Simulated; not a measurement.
# Zr2Ti2Cl12, PBE +U: a self-consistent calculation at fixed positions

Program: an electronic-structure code (development build), plane waves with its own PAW datasets. The cell is a known structure type with other elements put in, at an estimated volume. It was generated, and needn't be a real material.

## Input

Lengths are in Å, energies in eV and positions fractional. Keys for the starting density, mixing and convergence are left out.

```yaml
crystal:
  lattice:
    - [3.160623, 5.474355, 0.0]
    - [-3.160623, 5.474355, 0.0]
    - [0.0, 0.0, 11.857867]
  atoms:
    - { symbol: Zr, position: [0.6667, 0.6666, 0.75] }
    - { symbol: Zr, position: [0.3333, 0.3334, 0.25] }
    - { symbol: Ti, position: [0.0, 0.0, 0.75], spin: 1.0 }
    - { symbol: Ti, position: [0.0, 0.0, 0.25], spin: -1.0 }
    - { symbol: Cl, position: [0.3328, 0.9771, 0.6309] }
    - { symbol: Cl, position: [0.6901, 0.3328, 0.6309] }
    - { symbol: Cl, position: [0.9771, 0.6901, 0.6309] }
    - { symbol: Cl, position: [0.6901, 0.9771, 0.8691] }
    - { symbol: Cl, position: [0.9771, 0.3328, 0.8691] }
    - { symbol: Cl, position: [0.3328, 0.6901, 0.8691] }
    - { symbol: Cl, position: [0.6672, 0.0229, 0.3691] }
    - { symbol: Cl, position: [0.3099, 0.6672, 0.3691] }
    - { symbol: Cl, position: [0.0229, 0.3099, 0.3691] }
    - { symbol: Cl, position: [0.3099, 0.0229, 0.1309] }
    - { symbol: Cl, position: [0.0229, 0.6672, 0.1309] }
    - { symbol: Cl, position: [0.6672, 0.3099, 0.1309] }
kpoints:
  mp_grid: { grid: [4, 4, 2], shift: [0.0, 0.0, 0.0] }
magnetization:
  spin_polarized: true
scf:
  occupations: { method: methfessel_paxton, width: 0.0141 }
hamiltonian:
  pseudopotentials: { kind: paw }
  xc: pbe
  hubbard:
    sites: [{ species: Ti, l: d, u_eff: 3.69 }]
    projectors: all-electron-ortho-atomic
basis:
  ecutwfc: 420
```

## Result

- Free energy: -26344.1775 eV per cell, -1646.5111 eV per atom (its zero depends on the PAW datasets)
- Energy extrapolated to zero smearing: -26344.1775 eV per cell
- Valence electrons: 132
- k-points at the start of the run: 20 (the crystal's symmetry wasn't imposed)
- Spin: collinear
- Total spin moment of the cell: about 0.0 μB

Electrons near each atom are the smooth valence density's integral over a sphere (radii in Å: Zr 1.40, Ti 1.40, Cl 1.28). The spheres may overlap, only waves up to 11 Å⁻¹ are summed, and the values aren't ionic charges. The spin moments are the program's own, from other spheres that don't overlap.

| Atom | Electrons | Spin moment, μB |
|---|---|---|
| Zr 1 | 9.97 | 0.03 |
| Zr 2 | 9.97 | -0.03 |
| Ti 3 | 10.89 | 1.48 |
| Ti 4 | 10.89 | -1.48 |
| Cl 5 | 6.28 | 0.01 |
| Cl 6 | 6.27 | 0.00 |
| Cl 7 | 6.28 | 0.01 |
| Cl 8 | 6.28 | 0.00 |
| Cl 9 | 6.28 | 0.01 |
| Cl 10 | 6.28 | 0.01 |
| Cl 11 | 6.28 | 0.00 |
| Cl 12 | 6.28 | -0.01 |
| Cl 13 | 6.28 | -0.01 |
| Cl 14 | 6.28 | -0.01 |
| Cl 15 | 6.27 | 0.00 |
| Cl 16 | 6.28 | -0.01 |

Long-wave Fourier components of the smooth valence density, as its integral over the cell times exp(-iG·r), in electrons:

| h k l | d, Å | Re | Im |
|---|---|---|---|
| 0 0 2 | 5.929 | -44.6 | 0.00 |
| 0 1 0 | 5.474 | 13.6 | 0.00 |
| 1 0 0 | 5.474 | 13.5 | -0.01 |
| 1 1 0 | 5.474 | 13.5 | -0.01 |
| 0 1 1 | 4.970 | -18.3 | -0.02 |
| 0 1 -1 | 4.970 | 18.3 | -0.02 |
| 1 0 1 | 4.970 | -18.3 | -0.02 |
| 1 0 -1 | 4.970 | 18.3 | 0.04 |
| 1 1 1 | 4.970 | 18.3 | 0.02 |
| 1 1 -1 | 4.970 | -18.3 | -0.04 |
| 0 1 2 | 4.022 | -10.1 | -0.01 |
| 0 1 -2 | 4.022 | -10.1 | 0.01 |
| 1 0 2 | 4.022 | -10.1 | 0.01 |
| 1 0 -2 | 4.022 | -10.1 | 0.00 |

This state isn't known to be the ground state.
